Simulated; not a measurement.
# Tb4Pt8, PBE: a self-consistent calculation at fixed positions

Program: an electronic-structure code (development build), plane waves with its own PAW datasets. The cell matches entry 1537898 of the Crystallography Open Database, at 0.994 times its volume per atom.

## Input

Lengths are in Å, energies in eV and positions fractional. Keys for the starting density, mixing and convergence are left out.

```yaml
crystal:
  lattice:
    - [0.0, 3.80085907, 3.80085907]
    - [3.80085907, 0.0, 3.80085907]
    - [7.60171815, 7.60171815, 0.0]
  atoms:
    - { symbol: Tb, position: [0.0, 0.0, 0.0], spin: 6.0 }
    - { symbol: Tb, position: [0.0, 0.0, 0.5], spin: -6.0 }
    - { symbol: Tb, position: [0.25, 0.25, 0.125], spin: 6.0 }
    - { symbol: Tb, position: [0.25, 0.25, 0.625], spin: -6.0 }
    - { symbol: Pt, position: [0.625, 0.625, 0.3125] }
    - { symbol: Pt, position: [0.625, 0.625, 0.8125] }
    - { symbol: Pt, position: [0.125, 0.625, 0.3125] }
    - { symbol: Pt, position: [0.125, 0.625, 0.8125] }
    - { symbol: Pt, position: [0.625, 0.625, 0.0625] }
    - { symbol: Pt, position: [0.625, 0.625, 0.5625] }
    - { symbol: Pt, position: [0.625, 0.125, 0.3125] }
    - { symbol: Pt, position: [0.625, 0.125, 0.8125] }
kpoints:
  mp_grid: { grid: [4, 4, 2], shift: [0.0, 0.0, 0.0] }
magnetization:
  spin_polarized: true
scf:
  occupations: { method: fermi_dirac }
hamiltonian:
  pseudopotentials: { kind: paw }
  xc: pbe
basis:
  ecutwfc: 420
```

## Result

- Free energy: -139972.2690 eV per cell, -11664.3558 eV per atom (its zero depends on the PAW datasets)
- Energy extrapolated to zero smearing: -139971.8908 eV per cell
- Valence electrons: 220
- k-points at the start of the run: 8
- Spin: collinear

Electrons near each atom are the smooth valence density's integral over a sphere (radii in Å: Tb 1.40, Pt 1.40). The spheres may overlap, only waves up to 11 Å⁻¹ are summed, and the values aren't ionic charges. The spin moments are the program's own, from other spheres that don't overlap.

| Atom | Electrons | Spin moment, μB |
|---|---|---|
| Tb 1 | 16.82 | 5.82 |
| Tb 2 | 16.82 | -5.82 |
| Tb 3 | 16.82 | 5.82 |
| Tb 4 | 16.82 | -5.82 |
| Pt 5 | 17.18 | 0.00 |
| Pt 6 | 17.18 | 0.00 |
| Pt 7 | 17.18 | 0.00 |
| Pt 8 | 17.18 | 0.00 |
| Pt 9 | 17.18 | 0.00 |
| Pt 10 | 17.18 | 0.00 |
| Pt 11 | 17.18 | 0.00 |
| Pt 12 | 17.18 | 0.00 |

Long-wave Fourier components of the smooth valence density, as its integral over the cell times exp(-iG·r), in electrons:

| h k l | d, Å | Re | Im |
|---|---|---|---|
| 0 0 2 | 4.389 | -10.7 | 10.7 |
| 0 1 0 | 4.389 | -10.7 | 10.7 |
| 1 0 0 | 4.389 | -10.7 | 10.7 |
| 1 1 2 | 4.389 | -10.7 | -10.7 |
| 0 1 -2 | 2.688 | 41.8 | 0.00 |
| 1 0 -2 | 2.688 | 41.8 | 0.00 |
| 1 1 4 | 2.688 | 41.8 | 0.00 |
| 1 2 2 | 2.688 | 41.8 | 0.00 |
| 1 -1 0 | 2.688 | 41.8 | 0.00 |
| 2 1 2 | 2.688 | 41.8 | 0.00 |
| 1 1 -2 | 2.292 | 40.4 | -40.4 |
| 0 1 4 | 2.292 | 40.4 | 40.4 |
| 1 0 4 | 2.292 | 40.4 | 40.4 |
| 1 2 0 | 2.292 | 40.4 | 40.4 |

This state isn't known to be the ground state. An open f shell has many self-consistent states, and a run often ends in a higher one.
